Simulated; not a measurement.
# Sr2Pd6O8, r2SCAN: a self-consistent calculation at fixed positions

Program: an electronic-structure code (development build), plane waves with its own PAW datasets. The cell is strained, with displaced atoms. It was generated, and needn't be a real material.

## Input

Lengths are in Å, energies in eV and positions fractional. Keys for the starting density, mixing and convergence are left out.

```yaml
crystal:
  lattice:
    - [5.846335, -0.04519, 0.1012]
    - [-0.04519, 5.722518, -0.085887]
    - [0.1012, -0.085887, 5.72659]
  atoms:
    - { symbol: Sr, position: [0.986445, 0.01257, 0.984109] }
    - { symbol: Sr, position: [0.49738, 0.501445, 0.504194] }
    - { symbol: Pd, position: [0.250506, 0.009621, 0.481371] }
    - { symbol: Pd, position: [0.501597, 0.754905, 0.005504] }
    - { symbol: Pd, position: [0.772857, 0.994711, 0.495568] }
    - { symbol: Pd, position: [0.47416, 0.266207, 0.002226] }
    - { symbol: Pd, position: [0.010435, 0.462722, 0.720477] }
    - { symbol: Pd, position: [0.015955, 0.497313, 0.239104] }
    - { symbol: O, position: [0.268563, 0.239761, 0.25617] }
    - { symbol: O, position: [0.221651, 0.740071, 0.74656] }
    - { symbol: O, position: [0.733461, 0.747479, 0.2558] }
    - { symbol: O, position: [0.746659, 0.256477, 0.758179] }
    - { symbol: O, position: [0.766867, 0.76079, 0.744614] }
    - { symbol: O, position: [0.779631, 0.24432, 0.238456] }
    - { symbol: O, position: [0.230119, 0.251062, 0.763712] }
    - { symbol: O, position: [0.279243, 0.776586, 0.242411] }
kpoints:
  mp_grid: { grid: [3, 3, 3], shift: [0.5, 0.5, 0.5] }
magnetization:
  spin_polarized: false
scf:
  occupations: { method: methfessel_paxton, width: 0.0349 }
  lower_state_search: "off"
hamiltonian:
  pseudopotentials: { kind: paw }
  xc: r2scan
basis:
  ecutwfc: 500
```

## Result

- Free energy: -53569.8858 eV per cell, -3348.1179 eV per atom (its zero depends on the PAW datasets)
- Energy extrapolated to zero smearing: -53569.8858 eV per cell
- Valence electrons: 176
- k-points at the start of the run: 14
- Spin: not polarised

Electrons near each atom are the smooth valence density's integral over a sphere (radii in Å: Sr 1.40, Pd 1.40, O 0.95). The spheres may overlap, only waves up to 11 Å⁻¹ are summed, and the values aren't ionic charges.

| Atom | Electrons |
|---|---|
| Sr 1 | 8.39 |
| Sr 2 | 8.25 |
| Pd 3 | 17.85 |
| Pd 4 | 17.70 |
| Pd 5 | 17.66 |
| Pd 6 | 17.69 |
| Pd 7 | 17.99 |
| Pd 8 | 17.40 |
| O 9 | 5.85 |
| O 10 | 5.67 |
| O 11 | 5.72 |
| O 12 | 5.75 |
| O 13 | 5.70 |
| O 14 | 5.70 |
| O 15 | 5.85 |
| O 16 | 5.82 |

Long-wave Fourier components of the smooth valence density, as its integral over the cell times exp(-iG·r), in electrons:

| h k l | d, Å | Re | Im |
|---|---|---|---|
| 1 0 0 | 5.843 | 3.27 | -4.45 |
| 0 0 1 | 5.722 | -1.01 | -2.24 |
| 0 1 0 | 5.720 | 0.43 | -4.83 |
| 1 0 1 | 4.161 | -20.6 | 2.56 |
| 1 -1 0 | 4.118 | -8.03 | 7.60 |
| 0 1 -1 | 4.107 | -17.7 | 1.76 |
| 1 1 0 | 4.058 | -16.0 | -2.60 |
| 1 0 -1 | 4.019 | -16.6 | -5.40 |
| 0 1 1 | 3.987 | -11.5 | -3.03 |
| 1 -1 1 | 3.417 | -1.43 | 1.92 |
| 1 1 1 | 3.315 | -1.83 | 1.55 |
| 1 1 -1 | 3.305 | 2.63 | -1.16 |
| 1 -1 -1 | 3.272 | 2.54 | -0.27 |
| 2 0 0 | 2.922 | -2.03 | 5.20 |

This state isn't known to be the ground state.
